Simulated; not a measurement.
# Rh4Y2, a composed functional: a self-consistent calculation at fixed positions

Program: an electronic-structure code (development build), plane waves with its own PAW datasets. The cell matches entry 1537870 of the Crystallography Open Database, at 1.038 times its volume per atom.

## Input

Lengths are in Å, energies in eV and positions fractional. Keys for the starting density, mixing and convergence are left out.

```yaml
crystal:
  lattice:
    - [0.0, 3.79125655, 3.79125655]
    - [3.79125655, 0.0, 3.79125655]
    - [3.79125655, 3.79125655, 0.0]
  atoms:
    - { symbol: Rh, position: [0.625, 0.625, 0.625] }
    - { symbol: Rh, position: [0.125, 0.625, 0.625] }
    - { symbol: Rh, position: [0.625, 0.625, 0.125] }
    - { symbol: Rh, position: [0.625, 0.125, 0.625] }
    - { symbol: "Y", position: [0.0, 0.0, 0.0] }
    - { symbol: "Y", position: [0.25, 0.25, 0.25] }
kpoints:
  mp_grid: { grid: [4, 4, 4], shift: [0.0, 0.0, 0.0] }
magnetization:
  spin_polarized: false
scf:
  occupations: { method: fermi_dirac }
  lower_state_search: "off"
hamiltonian:
  pseudopotentials: { kind: paw }
  xc: { exchange: r2scan, correlation: pbe }
basis:
  ecutwfc: 500
```

## Result

- Free energy: -33381.6664 eV per cell, -5563.6111 eV per atom (its zero depends on the PAW datasets)
- Energy extrapolated to zero smearing: -33381.5906 eV per cell
- Valence electrons: 90
- k-points at the start of the run: 8
- Spin: not polarised

Electrons near each atom are the smooth valence density's integral over a sphere (radii in Å: Rh 1.40, Y 1.40). The spheres may overlap, only waves up to 11 Å⁻¹ are summed, and the values aren't ionic charges.

| Atom | Electrons |
|---|---|
| Rh 1 | 16.36 |
| Rh 2 | 16.36 |
| Rh 3 | 16.36 |
| Rh 4 | 16.36 |
| Y 5 | 8.88 |
| Y 6 | 8.88 |

Long-wave Fourier components of the smooth valence density, as its integral over the cell times exp(-iG·r), in electrons:

| h k l | d, Å | Re | Im |
|---|---|---|---|
| 0 0 1 | 4.378 | -11.8 | 11.8 |
| 0 1 0 | 4.378 | -11.8 | 11.8 |
| 1 0 0 | 4.378 | -11.8 | 11.8 |
| 1 1 1 | 4.378 | -11.8 | -11.8 |
| 0 1 -1 | 2.681 | 8.93 | 0.00 |
| 1 0 -1 | 2.681 | 8.93 | 0.00 |
| 1 1 2 | 2.681 | 8.93 | 0.00 |
| 1 2 1 | 2.681 | 8.93 | 0.00 |
| 1 -1 0 | 2.681 | 8.93 | 0.00 |
| 2 1 1 | 2.681 | 8.93 | 0.00 |
| 0 1 2 | 2.286 | 15.0 | 15.0 |
| 0 2 1 | 2.286 | 15.0 | 15.0 |
| 1 0 2 | 2.286 | 15.0 | 15.0 |
| 1 1 -1 | 2.286 | 15.0 | -15.0 |

This state isn't known to be the ground state.
